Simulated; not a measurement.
# Ag2Se4Al2, a composed functional: a self-consistent calculation at fixed positions

Program: an electronic-structure code (development build), plane waves with its own PAW datasets. The cell matches entry 1509160 of the Crystallography Open Database, at 0.971 times its volume per atom.

## Input

Lengths are in Å, energies in eV and positions fractional. Keys for the starting density, mixing and convergence are left out.

```yaml
crystal:
  lattice:
    - [0.0, 5.897789, 0.0]
    - [5.897789, 0.0, 0.0]
    - [2.948894, 2.948894, -5.322467]
  atoms:
    - { symbol: Ag, position: [0.0, 0.0, 0.0] }
    - { symbol: Ag, position: [0.75, 0.25, 0.5] }
    - { symbol: Se, position: [0.375, 0.395, 0.75] }
    - { symbol: Se, position: [0.605, 0.125, 0.25] }
    - { symbol: Se, position: [0.875, 0.855, 0.75] }
    - { symbol: Se, position: [0.145, 0.625, 0.25] }
    - { symbol: Al, position: [0.5, 0.5, 0.0] }
    - { symbol: Al, position: [0.25, 0.75, 0.5] }
kpoints:
  mp_grid: { grid: [4, 4, 4], shift: [0.0, 0.0, 0.5] }
magnetization:
  spin_polarized: false
scf:
  occupations: { method: fermi_dirac }
  lower_state_search: "off"
hamiltonian:
  pseudopotentials: { kind: paw }
  xc: { exchange: { b88: 0.4, rpbe: 0.6 }, correlation: lyp }
basis:
  ecutwfc: 420
```

## Result

- Free energy: -38194.2594 eV per cell, -4774.2824 eV per atom (its zero depends on the PAW datasets)
- Energy extrapolated to zero smearing: -38194.2594 eV per cell
- Valence electrons: 108
- k-points at the start of the run: 11
- Spin: not polarised

Electrons near each atom are the smooth valence density's integral over a sphere (radii in Å: Ag 1.40, Se 1.40, Al 1.40). The spheres may overlap, only waves up to 11 Å⁻¹ are summed, and the values aren't ionic charges.

| Atom | Electrons |
|---|---|
| Ag 1 | 18.23 |
| Ag 2 | 18.23 |
| Se 3 | 15.27 |
| Se 4 | 15.27 |
| Se 5 | 15.27 |
| Se 6 | 15.27 |
| Al 7 | 2.27 |
| Al 8 | 2.27 |

Long-wave Fourier components of the smooth valence density, as its integral over the cell times exp(-iG·r), in electrons:

| h k l | d, Å | Re | Im |
|---|---|---|---|
| 0 1 0 | 5.159 | 12.3 | -12.3 |
| 0 1 1 | 5.159 | 12.3 | 12.3 |
| 1 0 0 | 5.159 | 12.3 | 12.3 |
| 1 0 1 | 5.159 | 12.3 | -12.3 |
| 1 1 0 | 3.283 | 28.2 | 45.9 |
| 1 1 2 | 3.283 | 28.2 | -45.9 |
| 1 -1 1 | 3.283 | 28.2 | 45.9 |
| 1 -1 -1 | 3.283 | 28.2 | -45.9 |
| 0 1 -1 | 3.041 | 14.3 | 14.3 |
| 1 0 -1 | 3.041 | 14.3 | -14.3 |
| 0 1 2 | 3.041 | 14.3 | -14.3 |
| 1 0 2 | 3.041 | 14.3 | 14.3 |
| 0 2 1 | 2.949 | -16.7 | 0.00 |
| 2 0 1 | 2.949 | -16.7 | 0.00 |

This state isn't known to be the ground state.
